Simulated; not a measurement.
# NaH, PBE: a self-consistent calculation at fixed positions

Program: an electronic-structure code (development build), plane waves with its own PAW datasets. The cell matches entry 9008680 of the Crystallography Open Database, at 0.992 times its volume per atom.

## Input

Lengths are in Å, energies in eV and positions fractional. Keys for the starting density, mixing and convergence are left out.

```yaml
crystal:
  lattice:
    - [0.0, 2.433353, 2.433353]
    - [2.433353, 0.0, 2.433353]
    - [2.433353, 2.433353, 0.0]
  atoms:
    - { symbol: Na, position: [0.0, 0.0, 0.0] }
    - { symbol: H, position: [0.5, 0.5, 0.5] }
kpoints:
  mp_grid: { grid: [6, 6, 6], shift: [0.0, 0.0, 0.0] }
magnetization:
  spin_polarized: false
scf:
  occupations: { method: fermi_dirac }
  lower_state_search: "off"
hamiltonian:
  pseudopotentials: { kind: paw }
  xc: pbe
basis:
  ecutwfc: 420
```

## Result

- Free energy: -1502.6797 eV per cell, -751.3399 eV per atom (its zero depends on the PAW datasets)
- Energy extrapolated to zero smearing: -1502.6797 eV per cell
- Valence electrons: 10
- k-points at the start of the run: 16
- Spin: not polarised

Electrons near each atom are the smooth valence density's integral over a sphere (radii in Å: Na 1.40, H 0.66). The spheres may overlap, only waves up to 11 Å⁻¹ are summed, and the values aren't ionic charges.

| Atom | Electrons |
|---|---|
| Na 1 | 8.27 |
| H 2 | 0.62 |

Long-wave Fourier components of the smooth valence density, as its integral over the cell times exp(-iG·r), in electrons:

| h k l | d, Å | Re | Im |
|---|---|---|---|
| 0 0 1 | 2.810 | 5.71 | 0.00 |
| 0 1 0 | 2.810 | 5.71 | 0.00 |
| 1 0 0 | 2.810 | 5.71 | 0.00 |
| 1 1 1 | 2.810 | 5.71 | 0.00 |
| 0 1 1 | 2.433 | 6.70 | 0.00 |
| 1 0 1 | 2.433 | 6.70 | 0.00 |
| 1 1 0 | 2.433 | 6.70 | 0.00 |
| 1 2 1 | 1.721 | 5.00 | 0.00 |
| 2 1 1 | 1.721 | 5.00 | 0.00 |
| 0 1 -1 | 1.721 | 5.00 | 0.00 |
| 1 0 -1 | 1.721 | 5.00 | 0.00 |
| 1 1 2 | 1.721 | 5.00 | 0.00 |
| 1 -1 0 | 1.721 | 5.00 | 0.00 |
| 1 1 -1 | 1.467 | 3.65 | 0.00 |

This state isn't known to be the ground state.
